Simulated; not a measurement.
# CdPtC6N6, PBE: a self-consistent calculation at fixed positions

Program: an electronic-structure code (development build), plane waves with its own PAW datasets. The cell is disordered. It was generated, and needn't be a real material.

## Input

Lengths are in Å, energies in eV and positions fractional. Keys for the starting density, mixing and convergence are left out.

```yaml
crystal:
  lattice:
    - [7.494216, -1.159285, -1.027893]
    - [-0.519905, 6.529826, -0.291002]
    - [-1.783216, 0.322947, 7.808765]
  atoms:
    - { symbol: Cd, position: [0.498676, 0.686373, 0.303107] }
    - { symbol: Pt, position: [0.512244, 0.3387, 0.924364] }
    - { symbol: C, position: [0.069148, 0.70651, 0.850107] }
    - { symbol: C, position: [0.263421, 0.570329, 0.588392] }
    - { symbol: C, position: [0.909903, 0.10129, 0.651998] }
    - { symbol: C, position: [0.262876, 0.144925, 0.187674] }
    - { symbol: C, position: [0.956808, 0.30673, 0.966772] }
    - { symbol: C, position: [0.732656, 0.427496, 0.638144] }
    - { symbol: "N", position: [0.029865, 0.585233, 0.238167] }
    - { symbol: "N", position: [0.723314, 0.785662, 0.802258] }
    - { symbol: "N", position: [0.982767, 0.793739, 0.492561] }
    - { symbol: "N", position: [0.440216, 0.835912, 0.894492] }
    - { symbol: "N", position: [0.660493, 0.200728, 0.331792] }
    - { symbol: "N", position: [0.889761, 0.936941, 0.154133] }
kpoints:
  mp_grid: { grid: [3, 3, 3], shift: [0.5, 0.0, 0.0] }
magnetization:
  spin_polarized: false
scf:
  occupations: { method: fermi_dirac }
  lower_state_search: "off"
hamiltonian:
  pseudopotentials: { kind: paw }
  xc: pbe
basis:
  ecutwfc: 420
```

## Result

- Free energy: -24509.2805 eV per cell, -1750.6629 eV per atom (its zero depends on the PAW datasets)
- Energy extrapolated to zero smearing: -24508.9338 eV per cell
- Valence electrons: 92
- k-points at the start of the run: 14
- Spin: not polarised

Electrons near each atom are the smooth valence density's integral over a sphere (radii in Å: Cd 1.40, Pt 1.40, C 1.06, N 1.02). The spheres may overlap, only waves up to 11 Å⁻¹ are summed, and the values aren't ionic charges.

| Atom | Electrons |
|---|---|
| Cd 1 | 18.30 |
| Pt 2 | 16.31 |
| C 3 | 2.77 |
| C 4 | 2.77 |
| C 5 | 2.77 |
| C 6 | 2.78 |
| C 7 | 2.79 |
| C 8 | 2.80 |
| N 9 | 4.01 |
| N 10 | 4.01 |
| N 11 | 4.02 |
| N 12 | 4.03 |
| N 13 | 4.04 |
| N 14 | 3.98 |

Long-wave Fourier components of the smooth valence density, as its integral over the cell times exp(-iG·r), in electrons:

| h k l | d, Å | Re | Im |
|---|---|---|---|
| 0 0 1 | 7.476 | 9.34 | -7.53 |
| 1 0 0 | 6.959 | -20.6 | 8.36 |
| 0 1 0 | 6.377 | -12.5 | 10.7 |
| 1 0 -1 | 6.366 | -5.63 | -7.34 |
| 1 -1 0 | 5.363 | 8.82 | 2.36 |
| 0 1 -1 | 5.030 | -12.8 | -14.1 |
| 1 -1 -1 | 4.894 | -9.82 | -9.19 |
| 0 1 1 | 4.691 | 11.2 | -13.8 |
| 1 0 1 | 4.368 | -10.8 | 4.58 |
| 1 1 0 | 4.236 | 15.5 | 4.08 |
| 1 1 -1 | 4.196 | 8.16 | 6.82 |
| 1 -1 1 | 3.967 | 16.3 | -11.3 |
| 1 0 -2 | 3.938 | 7.08 | 23.6 |
| 0 0 2 | 3.738 | -10.1 | 19.6 |

This state isn't known to be the ground state.
